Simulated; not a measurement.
# Si4P8, r2SCAN: a self-consistent calculation at fixed positions

Program: an electronic-structure code (development build), plane waves with its own PAW datasets. The cell is a known structure type with other elements put in, at an estimated volume. It was generated, and needn't be a real material.

## Input

Lengths are in Å, energies in eV and positions fractional. Keys for the starting density, mixing and convergence are left out.

```yaml
crystal:
  lattice:
    - [5.853731, 0.0, 0.0]
    - [0.0, 5.853731, 0.0]
    - [0.0, 0.0, 5.853731]
  atoms:
    - { symbol: Si, position: [0.0, 0.0, 0.0] }
    - { symbol: Si, position: [0.5, 0.0, 0.5] }
    - { symbol: Si, position: [0.5, 0.5, 0.0] }
    - { symbol: Si, position: [0.0, 0.5, 0.5] }
    - { symbol: P, position: [0.3842, 0.3842, 0.3842] }
    - { symbol: P, position: [0.1158, 0.6158, 0.8842] }
    - { symbol: P, position: [0.8842, 0.1158, 0.6158] }
    - { symbol: P, position: [0.6158, 0.8842, 0.1158] }
    - { symbol: P, position: [0.6158, 0.6158, 0.6158] }
    - { symbol: P, position: [0.8842, 0.3842, 0.1158] }
    - { symbol: P, position: [0.1158, 0.8842, 0.3842] }
    - { symbol: P, position: [0.3842, 0.1158, 0.8842] }
kpoints:
  mp_grid: { grid: [3, 3, 3], shift: [0.5, 0.5, 0.5] }
magnetization:
  spin_polarized: false
scf:
  occupations: { method: fermi_dirac }
  lower_state_search: "off"
hamiltonian:
  pseudopotentials: { kind: paw }
  xc: r2scan
basis:
  ecutwfc: 500
```

## Result

- Free energy: -8630.5280 eV per cell, -719.2107 eV per atom (its zero depends on the PAW datasets)
- Energy extrapolated to zero smearing: -8630.4906 eV per cell
- Valence electrons: 56
- k-points at the start of the run: 4
- Spin: not polarised

Electrons near each atom are the smooth valence density's integral over a sphere (radii in Å: Si 1.40, P 1.39). The spheres may overlap, only waves up to 11 Å⁻¹ are summed, and the values aren't ionic charges.

| Atom | Electrons |
|---|---|
| Si 1 | 3.49 |
| Si 2 | 3.49 |
| Si 3 | 3.49 |
| Si 4 | 3.49 |
| P 5 | 4.61 |
| P 6 | 4.61 |
| P 7 | 4.61 |
| P 8 | 4.61 |
| P 9 | 4.61 |
| P 10 | 4.61 |
| P 11 | 4.61 |
| P 12 | 4.61 |

Long-wave Fourier components of the smooth valence density, as its integral over the cell times exp(-iG·r), in electrons:

| h k l | d, Å | Re | Im |
|---|---|---|---|
| 1 1 1 | 3.380 | -1.74 | 0.00 |
| 1 1 -1 | 3.380 | -1.74 | 0.00 |
| 1 -1 1 | 3.380 | -1.74 | 0.00 |
| 1 -1 -1 | 3.380 | -1.74 | 0.00 |
| 0 0 2 | 2.927 | 5.41 | 0.00 |
| 0 2 0 | 2.927 | 5.41 | 0.00 |
| 2 0 0 | 2.927 | 5.41 | 0.00 |
| 0 2 1 | 2.618 | 6.61 | 0.00 |
| 0 2 -1 | 2.618 | -6.61 | 0.00 |
| 1 0 2 | 2.618 | 6.61 | 0.00 |
| 1 0 -2 | 2.618 | -6.61 | 0.00 |
| 2 1 0 | 2.618 | 6.61 | 0.00 |
| 2 -1 0 | 2.618 | -6.61 | 0.00 |
| 1 1 2 | 2.390 | -3.60 | 0.00 |

This state isn't known to be the ground state.
